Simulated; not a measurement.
# Sc3CoC3, r2SCAN +U: a self-consistent calculation at fixed positions

Program: an electronic-structure code (development build), plane waves with its own PAW datasets. The cell is a crystal's, with a point defect. It was generated, and needn't be a real material.

## Input

Lengths are in Å, energies in eV and positions fractional. Keys for the starting density, mixing and convergence are left out.

```yaml
crystal:
  lattice:
    - [0.020338, 4.381316, -0.11668]
    - [3.547944, 0.015745, 0.028802]
    - [1.733135, 2.358491, -5.985074]
  atoms:
    - { symbol: Sc, position: [0.969681, 0.504861, 0.985434] }
    - { symbol: Sc, position: [0.67809, 0.644229, 0.613878] }
    - { symbol: Sc, position: [0.276608, 0.296364, 0.386029] }
    - { symbol: Co, position: [0.468614, 0.012267, 0.9897] }
    - { symbol: C, position: [0.709825, 0.868178, 0.266947] }
    - { symbol: C, position: [0.963635, 0.150339, 0.721164] }
    - { symbol: C, position: [0.243317, 0.112981, 0.776155] }
kpoints:
  mp_grid: { grid: [5, 5, 3], shift: [0.0, 0.5, 0.0] }
magnetization:
  spin_polarized: false
scf:
  occupations: { method: methfessel_paxton, width: 0.0137 }
  lower_state_search: "off"
hamiltonian:
  pseudopotentials: { kind: paw }
  xc: r2scan
  hubbard:
    projectors: all-electron-ortho-atomic
    sites: [{ species: Co, l: d, u_eff: 4.22 }]
basis:
  ecutwfc: 500
```

## Result

- Free energy: -12306.4972 eV per cell, -1758.0710 eV per atom (its zero depends on the PAW datasets)
- Energy extrapolated to zero smearing: -12306.4972 eV per cell
- Valence electrons: 62
- k-points at the start of the run: 38
- Spin: not polarised

Electrons near each atom are the smooth valence density's integral over a sphere (radii in Å: Sc 1.40, Co 1.39, C 1.06). The spheres may overlap, only waves up to 11 Å⁻¹ are summed, and the values aren't ionic charges.

| Atom | Electrons |
|---|---|
| Sc 1 | 9.74 |
| Sc 2 | 9.76 |
| Sc 3 | 9.75 |
| Co 4 | 16.88 |
| C 5 | 3.57 |
| C 6 | 4.26 |
| C 7 | 4.26 |

Eigenvalues of the Hubbard occupation matrices (for one spin):

- Co 4 3d: 0.35 0.83 0.90 0.91 0.95

Long-wave Fourier components of the smooth valence density, as its integral over the cell times exp(-iG·r), in electrons:

| h k l | d, Å | Re | Im |
|---|---|---|---|
| 0 0 1 | 5.934 | 10.4 | 5.26 |
| 1 0 1 | 4.180 | -7.56 | 0.44 |
| 1 0 0 | 4.037 | -8.95 | -1.24 |
| 0 1 0 | 3.415 | 5.48 | -4.03 |
| 0 1 1 | 3.383 | 8.91 | 0.42 |
| 1 0 2 | 3.016 | 3.96 | -1.81 |
| 0 0 2 | 2.967 | 13.7 | 3.24 |
| 1 0 -1 | 2.860 | -0.26 | -3.16 |
| 1 1 1 | 2.769 | -2.54 | 2.21 |
| 1 -1 0 | 2.743 | -2.22 | -2.84 |
| 0 1 -1 | 2.664 | 11.7 | -0.38 |
| 0 1 2 | 2.619 | 10.6 | 3.13 |
| 1 -1 1 | 2.535 | -21.6 | -5.01 |
| 1 1 2 | 2.529 | -23.1 | -7.02 |

This state isn't known to be the ground state.
